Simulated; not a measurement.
# LaVNi2F11, r2SCAN: a self-consistent calculation at fixed positions

Program: an electronic-structure code (development build), plane waves with its own PAW datasets. The cell is a known structure type with other elements put in, at an estimated volume. It was generated, and needn't be a real material.

## Input

Lengths are in Å, energies in eV and positions fractional. Keys for the starting density, mixing and convergence are left out.

```yaml
crystal:
  lattice:
    - [4.48191482, 3.32481155, 0.0]
    - [4.48191482, -3.32481155, 0.0]
    - [3.38336188, 0.0, -6.88195745]
  atoms:
    - { symbol: La, position: [0.0, 0.0, 0.0] }
    - { symbol: V, position: [0.0, 0.0, 0.5] }
    - { symbol: Ni, position: [0.50534, 0.50534, 0.76385] }
    - { symbol: Ni, position: [0.49466, 0.49466, 0.23615] }
    - { symbol: F, position: [0.5, 0.5, 0.5] }
    - { symbol: F, position: [0.3293, 0.6707, 0.0] }
    - { symbol: F, position: [0.6707, 0.3293, 0.0] }
    - { symbol: F, position: [0.2472, 0.2472, 0.3502] }
    - { symbol: F, position: [0.7528, 0.7528, 0.6498] }
    - { symbol: F, position: [0.267, 0.267, 0.8911] }
    - { symbol: F, position: [0.733, 0.733, 0.1089] }
    - { symbol: F, position: [0.222, 0.8098, 0.6862] }
    - { symbol: F, position: [0.1902, 0.778, 0.3138] }
    - { symbol: F, position: [0.778, 0.1902, 0.3138] }
    - { symbol: F, position: [0.8098, 0.222, 0.6862] }
kpoints:
  mp_grid: { grid: [4, 4, 3], shift: [0.5, 0.5, 0.0] }
magnetization:
  spin_polarized: false
scf:
  occupations: { method: methfessel_paxton, width: 0.0398 }
  lower_state_search: "off"
hamiltonian:
  pseudopotentials: { kind: paw }
  xc: r2scan
basis:
  ecutwfc: 500
```

## Result

- Free energy: -29786.6314 eV per cell, -1985.7754 eV per atom (its zero depends on the PAW datasets)
- Energy extrapolated to zero smearing: -29786.6319 eV per cell
- Valence electrons: 137
- k-points at the start of the run: 16
- Spin: not polarised

Electrons near each atom are the smooth valence density's integral over a sphere (radii in Å: La 1.40, V 1.40, Ni 1.38, F 0.96). The spheres may overlap, only waves up to 11 Å⁻¹ are summed, and the values aren't ionic charges.

| Atom | Electrons |
|---|---|
| La 1 | 8.36 |
| V 2 | 12.16 |
| Ni 3 | 17.60 |
| Ni 4 | 17.60 |
| F 5 | 6.67 |
| F 6 | 6.80 |
| F 7 | 6.80 |
| F 8 | 6.70 |
| F 9 | 6.70 |
| F 10 | 6.77 |
| F 11 | 6.77 |
| F 12 | 6.72 |
| F 13 | 6.72 |
| F 14 | 6.72 |
| F 15 | 6.72 |

Long-wave Fourier components of the smooth valence density, as its integral over the cell times exp(-iG·r), in electrons:

| h k l | d, Å | Re | Im |
|---|---|---|---|
| 0 0 1 | 6.882 | -1.16 | 0.00 |
| 1 0 0 | 5.125 | -20.9 | 0.00 |
| 0 1 0 | 5.125 | -20.9 | 0.00 |
| 0 1 1 | 4.809 | -12.3 | 0.00 |
| 1 0 1 | 4.809 | -12.3 | 0.00 |
| 1 1 1 | 4.426 | -1.73 | 0.00 |
| 1 1 0 | 4.022 | 63.4 | 0.00 |
| 1 0 -1 | 3.648 | -7.13 | 0.00 |
| 0 1 -1 | 3.648 | -7.13 | 0.00 |
| 1 1 2 | 3.481 | -16.1 | 0.00 |
| 0 0 2 | 3.441 | -13.9 | 0.00 |
| 1 -1 0 | 3.325 | 44.1 | 0.00 |
| 0 1 2 | 3.321 | 46.3 | 0.00 |
| 1 0 2 | 3.321 | 46.3 | 0.00 |

This state isn't known to be the ground state.
